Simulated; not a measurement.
# PbNiF6, PBE +U: a self-consistent calculation at fixed positions

Program: an electronic-structure code (development build), plane waves with its own PAW datasets. The cell is strained, with displaced atoms. It was generated, and needn't be a real material.

## Input

Lengths are in Å, energies in eV and positions fractional. Keys for the starting density, mixing and convergence are left out.

```yaml
crystal:
  lattice:
    - [2.563958, 4.413872, -0.171732]
    - [-2.48729, 4.369608, -0.010513]
    - [-0.169962, -3.022069, 4.59418]
  atoms:
    - { symbol: Pb, position: [0.402402, 0.475364, 0.465632] }
    - { symbol: Ni, position: [0.980906, 0.036232, 0.033637] }
    - { symbol: F, position: [0.232395, 0.59816, 0.73531] }
    - { symbol: F, position: [0.892561, 0.258105, 0.799817] }
    - { symbol: F, position: [0.62902, 0.878571, 0.75505] }
    - { symbol: F, position: [0.776927, 0.375677, 0.261488] }
    - { symbol: F, position: [0.134366, 0.777224, 0.268129] }
    - { symbol: F, position: [0.385288, 0.099293, 0.268523] }
kpoints:
  mp_grid: { grid: [5, 4, 4], shift: [0.0, 0.0, 0.0] }
magnetization:
  spin_polarized: true
scf:
  occupations: { method: fermi_dirac }
hamiltonian:
  pseudopotentials: { kind: paw }
  xc: pbe
  hubbard:
    projectors: all-electron-ortho-atomic
    sites:
      - { species: Ni, l: d, u_eff: 3.75 }
      - { species: F, l: p, u_eff: 0.0 }
    v: [{ species: [Ni, F], l: [d, p], v: 0.58, r_cut: 2.13 }]
basis:
  ecutwfc: 420
```

## Result

- Free energy: -22588.5102 eV per cell, -2823.5638 eV per atom (its zero depends on the PAW datasets)
- Energy extrapolated to zero smearing: -22588.5102 eV per cell
- Valence electrons: 74
- k-points at the start of the run: 42
- Spin: collinear
- Total spin moment of the cell: about 2.0 μB

Electrons near each atom are the smooth valence density's integral over a sphere (radii in Å: Pb 1.40, Ni 1.38, F 0.96). The spheres may overlap, only waves up to 11 Å⁻¹ are summed, and the values aren't ionic charges. The spin moments are the program's own, from other spheres that don't overlap.

| Atom | Electrons | Spin moment, μB |
|---|---|---|
| Pb 1 | 13.41 | 0.01 |
| Ni 2 | 18.67 | 1.58 |
| F 3 | 6.82 | 0.02 |
| F 4 | 6.73 | 0.05 |
| F 5 | 6.70 | 0.04 |
| F 6 | 6.74 | 0.07 |
| F 7 | 6.89 | 0.02 |
| F 8 | 6.96 | 0.03 |

Long-wave Fourier components of the smooth valence density, as its integral over the cell times exp(-iG·r), in electrons:

| h k l | d, Å | Re | Im |
|---|---|---|---|
| 0 0 1 | 4.524 | 5.03 | -5.41 |
| 1 1 -1 | 4.226 | 10.8 | -2.89 |
| 0 1 0 | 4.179 | 6.08 | -5.08 |
| 1 0 0 | 4.098 | 8.96 | -3.82 |
| 1 0 -1 | 3.828 | 27.8 | 10.2 |
| 1 1 0 | 3.618 | 23.5 | 2.68 |
| 0 1 -1 | 3.603 | 26.8 | -0.41 |
| 1 1 -2 | 2.739 | 13.1 | 5.72 |
| 0 1 1 | 2.719 | 14.7 | -6.82 |
| 1 0 1 | 2.594 | 14.0 | 6.00 |
| 2 1 -1 | 2.548 | 3.21 | 7.96 |
| 1 -1 0 | 2.522 | 2.43 | 7.70 |
| 1 2 -1 | 2.514 | 1.20 | 2.01 |
| 1 0 -2 | 2.393 | 5.84 | 4.03 |

This state isn't known to be the ground state.
